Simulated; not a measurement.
# GdO2Rb, PBE: a self-consistent calculation at fixed positions

Program: an electronic-structure code (development build), plane waves with its own PAW datasets. The cell matches entry 1534332 of the Crystallography Open Database, at 1.006 times its volume per atom.

## Input

Lengths are in Å, energies in eV and positions fractional. Keys for the starting density, mixing and convergence are left out.

```yaml
crystal:
  lattice:
    - [3.555612, 0.0, 0.0]
    - [-1.777806, 3.079252, 0.0]
    - [-1.777806, 1.026417, 6.540672]
  atoms:
    - { symbol: Gd, position: [0.5, 0.5, 0.5] }
    - { symbol: O, position: [0.22, 0.78, 0.66] }
    - { symbol: O, position: [0.78, 0.22, 0.34] }
    - { symbol: Rb, position: [0.0, 0.0, 0.0] }
kpoints:
  mp_grid: { grid: [6, 6, 3], shift: [0.5, 0.5, 0.0] }
magnetization:
  spin_polarized: false
scf:
  occupations: { method: fermi_dirac }
  lower_state_search: "off"
hamiltonian:
  pseudopotentials: { kind: paw }
  xc: pbe
basis:
  ecutwfc: 420
```

## Result

- Free energy: -13732.3431 eV per cell, -3433.0858 eV per atom (its zero depends on the PAW datasets)
- Energy extrapolated to zero smearing: -13731.9807 eV per cell
- Valence electrons: 39
- k-points at the start of the run: 33
- Spin: not polarised

Electrons near each atom are the smooth valence density's integral over a sphere (radii in Å: Gd 1.40, O 0.95, Rb 1.40). The spheres may overlap, only waves up to 11 Å⁻¹ are summed, and the values aren't ionic charges.

| Atom | Electrons |
|---|---|
| Gd 1 | 16.03 |
| O 2 | 5.64 |
| O 3 | 5.64 |
| Rb 4 | 7.49 |

Long-wave Fourier components of the smooth valence density, as its integral over the cell times exp(-iG·r), in electrons:

| h k l | d, Å | Re | Im |
|---|---|---|---|
| 0 0 1 | 6.541 | -14.6 | 0.00 |
| 0 0 2 | 3.270 | 11.7 | 0.00 |
| 0 1 0 | 3.042 | -4.64 | 0.00 |
| 1 0 0 | 3.042 | -4.64 | 0.00 |
| 1 -1 -1 | 3.042 | -4.64 | 0.00 |
| 0 1 1 | 2.938 | 6.00 | 0.00 |
| 1 0 -1 | 2.938 | 6.00 | 0.00 |
| 1 -1 0 | 2.938 | 6.01 | 0.00 |
| 0 1 -1 | 2.608 | 18.7 | 0.00 |
| 1 0 1 | 2.608 | 18.7 | 0.00 |
| 1 -1 -2 | 2.608 | 18.7 | 0.00 |
| 0 1 2 | 2.422 | 0.53 | 0.00 |
| 1 0 -2 | 2.422 | 0.53 | 0.00 |
| 1 -1 1 | 2.422 | 0.53 | 0.00 |

This state isn't known to be the ground state.
